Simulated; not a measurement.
# Tl3Cl3O12, PBE: a self-consistent calculation at fixed positions

Program: an electronic-structure code (development build), plane waves with its own PAW datasets. The cell is a slab in vacuum. It was generated, and needn't be a real material.

## Input

Lengths are in Å, energies in eV and positions fractional. Keys for the starting density, mixing and convergence are left out.

```yaml
crystal:
  lattice:
    - [5.444463, 0.0, 0.0]
    - [-2.722523, -4.707552, 0.0]
    - [0.0, 0.0, 27.28541661]
  atoms:
    - { symbol: Tl, position: [0.567592, 0.432605, 0.28448601] }
    - { symbol: Tl, position: [0.887111, 0.094033, 0.44917034] }
    - { symbol: Tl, position: [0.235522, 0.762926, 0.60873644] }
    - { symbol: Cl, position: [0.239065, 0.768237, 0.36532518] }
    - { symbol: Cl, position: [0.552394, 0.418888, 0.53164442] }
    - { symbol: Cl, position: [0.905102, 0.105478, 0.69100832] }
    - { symbol: O, position: [0.403681, 0.109866, 0.38970306] }
    - { symbol: O, position: [0.7119, 0.771725, 0.55393563] }
    - { symbol: O, position: [0.07174, 0.452516, 0.71551399] }
    - { symbol: O, position: [0.415076, 0.615116, 0.38677826] }
    - { symbol: O, position: [0.701902, 0.281869, 0.54990434] }
    - { symbol: O, position: [0.070945, 0.928023, 0.71447291] }
    - { symbol: O, position: [0.222372, 0.784665, 0.30623149] }
    - { symbol: O, position: [0.551882, 0.428451, 0.47024306] }
    - { symbol: O, position: [0.912923, 0.124928, 0.62873952] }
    - { symbol: O, position: [0.883272, 0.597522, 0.38736307] }
    - { symbol: O, position: [0.222629, 0.26716, 0.55112132] }
    - { symbol: O, position: [0.560396, 0.930541, 0.71289362] }
kpoints:
  mp_grid: { grid: [4, 4, 1], shift: [0.0, 0.5, 0.0] }
magnetization:
  spin_polarized: false
scf:
  occupations: { method: fermi_dirac }
hamiltonian:
  pseudopotentials: { kind: paw }
  xc: pbe
basis:
  ecutwfc: 420
```

## Result

- Free energy: -44344.5279 eV per cell, -2463.5849 eV per atom (its zero depends on the PAW datasets)
- Energy extrapolated to zero smearing: -44344.4584 eV per cell
- Valence electrons: 132
- k-points at the start of the run: 8
- Spin: not polarised

Electrons near each atom are the smooth valence density's integral over a sphere (radii in Å: Tl 1.40, Cl 1.28, O 0.95). The spheres may overlap, only waves up to 11 Å⁻¹ are summed, and the values aren't ionic charges.

| Atom | Electrons |
|---|---|
| Tl 1 | 11.05 |
| Tl 2 | 11.07 |
| Tl 3 | 11.08 |
| Cl 4 | 7.46 |
| Cl 5 | 8.32 |
| Cl 6 | 7.08 |
| O 7 | 5.47 |
| O 8 | 5.46 |
| O 9 | 5.38 |
| O 10 | 5.53 |
| O 11 | 5.88 |
| O 12 | 5.40 |
| O 13 | 5.64 |
| O 14 | 5.55 |
| O 15 | 5.49 |
| O 16 | 5.43 |
| O 17 | 5.58 |
| O 18 | 5.41 |

Long-wave Fourier components of the smooth valence density, as its integral over the cell times exp(-iG·r), in electrons:

| h k l | d, Å | Re | Im |
|---|---|---|---|
| 0 0 1 | 27.285 | -85.6 | 3.55 |
| 0 0 2 | 13.643 | 3.47 | -0.63 |
| 0 0 3 | 9.095 | 26.1 | -3.46 |
| 0 0 4 | 6.821 | -2.50 | -0.95 |
| 0 0 5 | 5.457 | -8.15 | 11.8 |
| 1 -1 0 | 4.713 | -0.19 | -1.20 |
| 1 0 0 | 4.713 | -2.73 | -0.53 |
| 0 1 0 | 4.708 | -0.39 | -0.01 |
| 1 -1 1 | 4.644 | -23.8 | -4.39 |
| 1 -1 -1 | 4.644 | 17.2 | 3.89 |
| 1 0 1 | 4.644 | 1.59 | 16.8 |
| 1 0 -1 | 4.644 | 4.88 | -22.6 |
| 0 1 1 | 4.639 | 3.86 | 21.7 |
| 0 1 -1 | 4.639 | -2.44 | -14.6 |

This state isn't known to be the ground state.
